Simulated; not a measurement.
# GeAg2Se4Ba, a composed functional: a self-consistent calculation at fixed positions

Program: an electronic-structure code (development build), plane waves with its own PAW datasets. The cell is a known structure type with other elements put in, then strained and with its atoms displaced. It was generated, and needn't be a real material.

## Input

Lengths are in Å, energies in eV and positions fractional. Keys for the starting density, mixing and convergence are left out.

```yaml
crystal:
  lattice:
    - [-3.529147, 3.563097, 4.185463]
    - [3.690745, -3.524023, 4.289815]
    - [3.300937, 3.295813, -4.152184]
  atoms:
    - { symbol: Ge, position: [0.48917, 0.499888, 0.99813] }
    - { symbol: Ag, position: [0.752131, 0.251593, 0.490165] }
    - { symbol: Ag, position: [0.237359, 0.749548, 0.486966] }
    - { symbol: Se, position: [0.535362, 0.544034, 0.381851] }
    - { symbol: Se, position: [0.457497, 0.833886, 0.990031] }
    - { symbol: Se, position: [0.153911, 0.158038, 0.619599] }
    - { symbol: Se, position: [0.838, 0.465569, 0.99252] }
    - { symbol: Ba, position: [0.993722, 0.997353, 0.994117] }
kpoints:
  mp_grid: { grid: [2, 2, 2], shift: [0, 0, 0] }
magnetization:
  spin_polarized: false
scf:
  occupations: { method: fermi_dirac }
hamiltonian:
  pseudopotentials: { kind: paw }
  xc:
    exchange: pbe
    correlation: pbe
    exx: { coeff: 0.494, omega: 0.198 }
basis:
  ecutwfc: 420
```

## Result

The hybrid ran on the mesh above. Its free energy and density were then corrected to a 4×4×4 mesh, by adding the change that a PBE run showed between the two meshes.

- Free energy: -47345.2367 eV per cell, -5918.1546 eV per atom (its zero depends on the PAW datasets)
- Valence electrons: 126
- k-points at the start of the run: 8
- Spin: not polarised

Electrons near each atom are the smooth valence density's integral over a sphere (radii in Å: Ge 1.40, Ag 1.40, Se 1.40, Ba 1.40). The spheres may overlap, only waves up to 11 Å⁻¹ are summed, and the values aren't ionic charges.

| Atom | Electrons |
|---|---|
| Ge 1 | 13.50 |
| Ag 2 | 18.08 |
| Ag 3 | 18.10 |
| Se 4 | 15.32 |
| Se 5 | 15.22 |
| Se 6 | 15.26 |
| Se 7 | 15.21 |
| Ba 8 | 7.32 |

Long-wave Fourier components of the smooth valence density, as the integral over the cell of the density times exp(-iG·r), in electrons:

| h k l | d, Å | Re | Im |
|---|---|---|---|
| 0 1 0 | 5.492 | -18.1 | 1.31 |
| 1 0 0 | 5.355 | -15.7 | -0.72 |
| 0 1 -1 | 5.296 | -17.8 | 0.70 |
| 1 0 -1 | 5.284 | -18.0 | -0.41 |
| 1 -1 0 | 5.057 | -6.10 | 0.61 |
| 0 0 1 | 4.733 | -6.94 | -0.36 |
| 1 1 -1 | 4.235 | -31.7 | 2.13 |
| 1 -1 -1 | 3.488 | 8.10 | -0.56 |
| 1 -1 1 | 3.424 | 8.00 | 2.30 |
| 0 2 -1 | 3.279 | 39.5 | 34.6 |
| 2 0 -1 | 3.215 | 37.1 | 38.0 |
| 1 1 0 | 3.212 | 39.2 | -36.1 |
| 1 1 -2 | 3.103 | 35.8 | -38.2 |
| 1 -2 0 | 3.020 | 0.24 | 21.9 |

This state isn't known to be the ground state.
